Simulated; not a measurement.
# NbCrF6, a composed functional: a self-consistent calculation at fixed positions

Program: an electronic-structure code (development build), plane waves with its own PAW datasets. The cell is strained, with displaced atoms. It was generated, and needn't be a real material.

## Input

Lengths are in Å, energies in eV and positions fractional. Keys for the starting density, mixing and convergence are left out.

```yaml
crystal:
  lattice:
    - [0.028915, 5.730471, 0.031147]
    - [5.730107, 0.028915, 0.18857]
    - [2.735655, 2.855932, -4.05729]
  atoms:
    - { symbol: Nb, position: [0.998464, 0.989604, 0.985544] }
    - { symbol: Cr, position: [0.509029, 0.484639, 0.014421] }
    - { symbol: F, position: [0.250488, 0.260397, 0.987406] }
    - { symbol: F, position: [0.220802, 0.762088, 0.990081] }
    - { symbol: F, position: [0.762599, 0.754537, 0.004744] }
    - { symbol: F, position: [0.751943, 0.244607, 0.987037] }
    - { symbol: F, position: [0.25581, 0.224329, 0.532523] }
    - { symbol: F, position: [0.778324, 0.794462, 0.418897] }
kpoints:
  mp_grid: { grid: [4, 4, 4], shift: [0.0, 0.0, 0.0] }
magnetization:
  spin_polarized: false
scf:
  occupations: { method: fermi_dirac }
  lower_state_search: "off"
hamiltonian:
  pseudopotentials: { kind: paw }
  xc: { exchange: { rpw86: 0.87, slater: 0.13 }, correlation: pbe }
basis:
  ecutwfc: 420
```

## Result

- Free energy: -12823.9646 eV per cell, -1602.9956 eV per atom (its zero depends on the PAW datasets)
- Energy extrapolated to zero smearing: -12823.8386 eV per cell
- Valence electrons: 69
- k-points at the start of the run: 36
- Spin: not polarised

Electrons near each atom are the smooth valence density's integral over a sphere (radii in Å: Nb 1.40, Cr 1.40, F 0.96). The spheres may overlap, only waves up to 11 Å⁻¹ are summed, and the values aren't ionic charges.

| Atom | Electrons |
|---|---|
| Nb 1 | 12.61 |
| Cr 2 | 13.14 |
| F 3 | 6.69 |
| F 4 | 6.79 |
| F 5 | 6.78 |
| F 6 | 6.74 |
| F 7 | 6.75 |
| F 8 | 6.79 |

Long-wave Fourier components of the smooth valence density, as its integral over the cell times exp(-iG·r), in electrons:

| h k l | d, Å | Re | Im |
|---|---|---|---|
| 0 1 0 | 4.869 | 1.18 | -0.80 |
| 1 0 0 | 4.743 | 0.49 | 0.68 |
| 1 0 1 | 4.696 | 3.83 | 2.91 |
| 0 1 1 | 4.572 | 0.70 | 1.46 |
| 0 0 1 | 4.160 | 32.8 | -0.80 |
| 1 1 1 | 4.068 | 31.4 | 3.14 |
| 1 -1 0 | 4.029 | 31.5 | -3.94 |
| 1 1 0 | 2.992 | 5.60 | 4.31 |
| 1 -1 1 | 2.954 | 6.31 | -4.64 |
| 2 0 1 | 2.865 | 4.84 | -3.73 |
| 0 2 1 | 2.860 | 4.57 | 3.15 |
| 1 -1 -1 | 2.838 | 5.20 | 0.02 |
| 1 1 2 | 2.831 | 5.27 | 1.56 |
| 0 1 -1 | 2.564 | -8.29 | -0.56 |

This state isn't known to be the ground state.
